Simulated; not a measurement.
# AuBe, r2SCAN: a self-consistent calculation at fixed positions

Program: an electronic-structure code (development build), plane waves with its own PAW datasets. The cell is a known structure type with other elements put in, at an estimated volume. It was generated, and needn't be a real material.

## Input

Lengths are in Å, energies in eV and positions fractional. Keys for the starting density, mixing and convergence are left out.

```yaml
crystal:
  lattice:
    - [2.840012, 0.0, 0.0]
    - [0.0, 2.840012, 0.0]
    - [0.0, 0.0, 2.840012]
  atoms:
    - { symbol: Au, position: [0.0, 0.0, 0.0] }
    - { symbol: Be, position: [0.5, 0.5, 0.5] }
kpoints:
  mp_grid: { grid: [6, 6, 6], shift: [0.0, 0.0, 0.0] }
magnetization:
  spin_polarized: false
scf:
  occupations: { method: fermi_dirac }
  lower_state_search: "off"
hamiltonian:
  pseudopotentials: { kind: paw }
  xc: r2scan
basis:
  ecutwfc: 500
```

## Result

- Free energy: -13256.8458 eV per cell, -6628.4229 eV per atom (its zero depends on the PAW datasets)
- Energy extrapolated to zero smearing: -13256.8388 eV per cell
- Valence electrons: 21
- k-points at the start of the run: 20
- Spin: not polarised

Electrons near each atom are the smooth valence density's integral over a sphere (radii in Å: Au 1.40, Be 1.31). The spheres may overlap, only waves up to 11 Å⁻¹ are summed, and the values aren't ionic charges.

| Atom | Electrons |
|---|---|
| Au 1 | 18.26 |
| Be 2 | 2.28 |

Long-wave Fourier components of the smooth valence density, as the integral over the cell of the density times exp(-iG·r), in electrons:

| h k l | d, Å | Re | Im |
|---|---|---|---|
| 0 0 1 | 2.840 | 10.7 | 0.00 |
| 0 1 0 | 2.840 | 10.7 | 0.00 |
| 1 0 0 | 2.840 | 10.7 | 0.00 |
| 0 1 1 | 2.008 | 7.09 | 0.00 |
| 0 1 -1 | 2.008 | 7.09 | 0.00 |
| 1 0 1 | 2.008 | 7.09 | 0.00 |
| 1 0 -1 | 2.008 | 7.09 | 0.00 |
| 1 1 0 | 2.008 | 7.09 | 0.00 |
| 1 -1 0 | 2.008 | 7.09 | 0.00 |
| 1 1 1 | 1.640 | 4.80 | 0.00 |
| 1 1 -1 | 1.640 | 4.80 | 0.00 |
| 1 -1 1 | 1.640 | 4.80 | 0.00 |
| 1 -1 -1 | 1.640 | 4.80 | 0.00 |
| 0 0 2 | 1.420 | 3.15 | 0.00 |

This state isn't known to be the ground state.
